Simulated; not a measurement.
# LiCs2F6Ga, a composed functional: a self-consistent calculation at fixed positions

Program: an electronic-structure code (development build), plane waves with its own PAW datasets. The cell is strained, with displaced atoms. It was generated, and needn't be a real material.

## Input

Lengths are in Å, energies in eV and positions fractional. Keys for the starting density, mixing and convergence are left out.

```yaml
crystal:
  lattice:
    - [3.318078, 5.508433, 0.213569]
    - [-2.988747, 5.318294, 0.017611]
    - [0.159488, 0.108631, 5.357118]
  atoms:
    - { symbol: Li, position: [0.984712, 0.012095, 0.515701] }
    - { symbol: Cs, position: [0.32835, 0.345397, 0.293994] }
    - { symbol: Cs, position: [0.67568, 0.667843, 0.736465] }
    - { symbol: F, position: [0.137249, 0.143118, 0.771315] }
    - { symbol: F, position: [0.723111, 0.130441, 0.760556] }
    - { symbol: F, position: [0.123656, 0.743829, 0.751147] }
    - { symbol: F, position: [0.281608, 0.847269, 0.231436] }
    - { symbol: F, position: [0.851262, 0.870539, 0.262291] }
    - { symbol: F, position: [0.876772, 0.275114, 0.238648] }
    - { symbol: Ga, position: [0.997228, 0.994124, 0.99461] }
kpoints:
  mp_grid: { grid: [3, 4, 4], shift: [0.0, 0.5, 0.5] }
magnetization:
  spin_polarized: false
scf:
  occupations: { method: fermi_dirac }
  lower_state_search: "off"
hamiltonian:
  pseudopotentials: { kind: paw }
  xc: { exchange: rpw86, correlation: vwn5 }
basis:
  ecutwfc: 420
```

## Result

- Free energy: -20596.1894 eV per cell, -2059.6189 eV per atom (its zero depends on the PAW datasets)
- Energy extrapolated to zero smearing: -20596.1894 eV per cell
- Valence electrons: 76
- k-points at the start of the run: 24
- Spin: not polarised

Electrons near each atom are the smooth valence density's integral over a sphere (radii in Å: Li 1.40, Cs 1.40, F 0.96, Ga 1.40). The spheres may overlap, only waves up to 11 Å⁻¹ are summed, and the values aren't ionic charges.

| Atom | Electrons |
|---|---|
| Li 1 | 3.61 |
| Cs 2 | 6.68 |
| Cs 3 | 6.67 |
| F 4 | 6.73 |
| F 5 | 6.72 |
| F 6 | 6.76 |
| F 7 | 6.70 |
| F 8 | 6.71 |
| F 9 | 6.72 |
| Ga 10 | 12.69 |

Long-wave Fourier components of the smooth valence density, as its integral over the cell times exp(-iG·r), in electrons:

| h k l | d, Å | Re | Im |
|---|---|---|---|
| 1 0 0 | 5.580 | 23.0 | 0.82 |
| 1 1 0 | 5.403 | 21.6 | 0.92 |
| 0 0 1 | 5.346 | 8.55 | 0.76 |
| 0 1 0 | 5.303 | 22.6 | 0.77 |
| 1 0 1 | 4.008 | 7.12 | 0.78 |
| 1 1 1 | 3.876 | 10.2 | -2.03 |
| 0 1 -1 | 3.824 | 10.3 | -1.65 |
| 1 1 -1 | 3.728 | 8.97 | -2.12 |
| 1 0 -1 | 3.728 | 10.3 | -1.39 |
| 0 1 1 | 3.709 | 8.74 | 1.81 |
| 2 1 0 | 3.208 | 9.13 | -0.97 |
| 1 -1 0 | 3.145 | 10.2 | 1.57 |
| 1 2 0 | 3.050 | 9.19 | 3.13 |
| 2 1 1 | 2.833 | 3.88 | 0.24 |

This state isn't known to be the ground state.
